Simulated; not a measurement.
# K2PrF6, PBE: a self-consistent calculation at fixed positions

Program: an electronic-structure code (development build), plane waves with its own PAW datasets. The cell is a known structure type with other elements put in, at an estimated volume. It was generated, and needn't be a real material.

## Input

Lengths are in Å, energies in eV and positions fractional. Keys for the starting density, mixing and convergence are left out.

```yaml
crystal:
  lattice:
    - [3.281003, 5.682863, 0.0]
    - [-3.281003, 5.682863, 0.0]
    - [0.0, 0.0, 3.754267]
  atoms:
    - { symbol: K, position: [0.3333, 0.3334, 0.5] }
    - { symbol: K, position: [0.6667, 0.6666, 0.5] }
    - { symbol: Pr, position: [0.0, 0.0, 0.0] }
    - { symbol: F, position: [0.233, 0.767, 0.5] }
    - { symbol: F, position: [0.767, 0.0, 0.5] }
    - { symbol: F, position: [0.0, 0.233, 0.5] }
    - { symbol: F, position: [0.662, 0.338, 0.0] }
    - { symbol: F, position: [0.338, 0.0, 0.0] }
    - { symbol: F, position: [0.0, 0.662, 0.0] }
kpoints:
  mp_grid: { grid: [3, 3, 5], shift: [0.0, 0.0, 0.0] }
magnetization:
  spin_polarized: false
scf:
  occupations: { method: tetrahedron }
  lower_state_search: "off"
hamiltonian:
  pseudopotentials: { kind: paw }
  xc: pbe
basis:
  ecutwfc: 420
```

## Result

- Free energy: -14872.6111 eV per cell, -1652.5123 eV per atom (its zero depends on the PAW datasets)
- Valence electrons: 73
- k-points at the start of the run: 12
- Spin: not polarised

Electrons near each atom are the smooth valence density's integral over a sphere (radii in Å: K 1.40, Pr 1.40, F 0.96). The spheres may overlap, only waves up to 11 Å⁻¹ are summed, and the values aren't ionic charges.

| Atom | Electrons |
|---|---|
| K 1 | 7.86 |
| K 2 | 7.86 |
| Pr 3 | 10.33 |
| F 4 | 6.70 |
| F 5 | 6.70 |
| F 6 | 6.70 |
| F 7 | 6.68 |
| F 8 | 6.68 |
| F 9 | 6.68 |

Long-wave Fourier components of the smooth valence density, as the integral over the cell of the density times exp(-iG·r), in electrons:

| h k l | d, Å | Re | Im |
|---|---|---|---|
| 0 1 0 | 5.683 | 10.0 | 0.00 |
| 1 1 0 | 5.683 | 10.0 | 0.00 |
| 1 0 0 | 5.683 | 10.0 | 0.00 |
| 0 0 1 | 3.754 | -5.01 | 0.00 |
| 1 2 0 | 3.281 | 4.04 | -4.79 |
| 1 -1 0 | 3.281 | 4.04 | -4.79 |
| 2 1 0 | 3.281 | 4.04 | 4.79 |
| 0 1 1 | 3.132 | 3.96 | 0.00 |
| 0 1 -1 | 3.132 | 3.96 | 0.00 |
| 1 1 1 | 3.132 | 3.95 | 0.00 |
| 1 1 -1 | 3.132 | 3.95 | 0.00 |
| 1 0 1 | 3.132 | 3.95 | 0.00 |
| 1 0 -1 | 3.132 | 3.95 | 0.00 |
| 0 2 0 | 2.841 | -4.33 | 0.00 |

This state isn't known to be the ground state. Spin polarisation was switched off, and a magnetic state may lie much lower.
